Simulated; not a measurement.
# Se4VMo2, PBE: a self-consistent calculation at fixed positions

Program: an electronic-structure code (development build), plane waves with its own PAW datasets. The cell is a known structure type with other elements put in, at an estimated volume. It was generated, and needn't be a real material.

## Input

Lengths are in Å, energies in eV and positions fractional. Keys for the starting density, mixing and convergence are left out.

```yaml
crystal:
  lattice:
    - [0.0, 3.409227, 0.0]
    - [6.267457, 0.0, 0.0]
    - [-2.821641, 1.704613, -6.139432]
  atoms:
    - { symbol: Se, position: [0.3675, 0.9726, 0.265] }
    - { symbol: Se, position: [0.6325, 0.0274, 0.735] }
    - { symbol: V, position: [0.0, 0.0, 0.0] }
    - { symbol: Se, position: [0.8938, 0.4493, 0.2124] }
    - { symbol: Se, position: [0.1062, 0.5507, 0.7876] }
    - { symbol: Mo, position: [0.2561, 0.6904, 0.4878] }
    - { symbol: Mo, position: [0.7439, 0.3096, 0.5122] }
kpoints:
  mp_grid: { grid: [6, 3, 3], shift: [0.5, 0.5, 0.0] }
magnetization:
  spin_polarized: false
scf:
  occupations: { method: fermi_dirac, width: 0.0674 }
  lower_state_search: "off"
hamiltonian:
  pseudopotentials: { kind: paw }
  xc: pbe
basis:
  ecutwfc: 420
```

## Result

- Free energy: -34703.9901 eV per cell, -4957.7129 eV per atom (its zero depends on the PAW datasets)
- Energy extrapolated to zero smearing: -34703.9393 eV per cell
- Valence electrons: 105
- k-points at the start of the run: 27
- Spin: not polarised

Electrons near each atom are the smooth valence density's integral over a sphere (radii in Å: Se 1.40, V 1.40, Mo 1.40). The spheres may overlap, only waves up to 11 Å⁻¹ are summed, and the values aren't ionic charges.

| Atom | Electrons |
|---|---|
| Se 1 | 15.21 |
| Se 2 | 15.21 |
| V 3 | 12.29 |
| Se 4 | 15.27 |
| Se 5 | 15.27 |
| Mo 6 | 12.71 |
| Mo 7 | 12.71 |

Long-wave Fourier components of the smooth valence density, as its integral over the cell times exp(-iG·r), in electrons:

| h k l | d, Å | Re | Im |
|---|---|---|---|
| 0 0 1 | 6.139 | -8.29 | 0.00 |
| 0 1 0 | 5.695 | 3.69 | 0.00 |
| 0 1 -1 | 5.465 | 12.8 | 0.00 |
| 0 1 1 | 3.508 | 6.40 | 0.00 |
| 0 1 -2 | 3.349 | 6.31 | 0.00 |
| 1 0 0 | 3.285 | 10.8 | 0.00 |
| 1 0 1 | 3.285 | 10.8 | 0.00 |
| 0 2 -1 | 3.130 | 2.83 | 0.00 |
| 0 0 2 | 3.070 | -17.3 | 0.00 |
| 1 -1 1 | 2.994 | -0.78 | 0.00 |
| 1 1 0 | 2.994 | -0.78 | 0.00 |
| 0 2 0 | 2.847 | 34.1 | 0.00 |
| 0 2 -2 | 2.733 | -41.3 | 0.00 |
| 1 -1 0 | 2.717 | -39.9 | 0.00 |

This state isn't known to be the ground state.
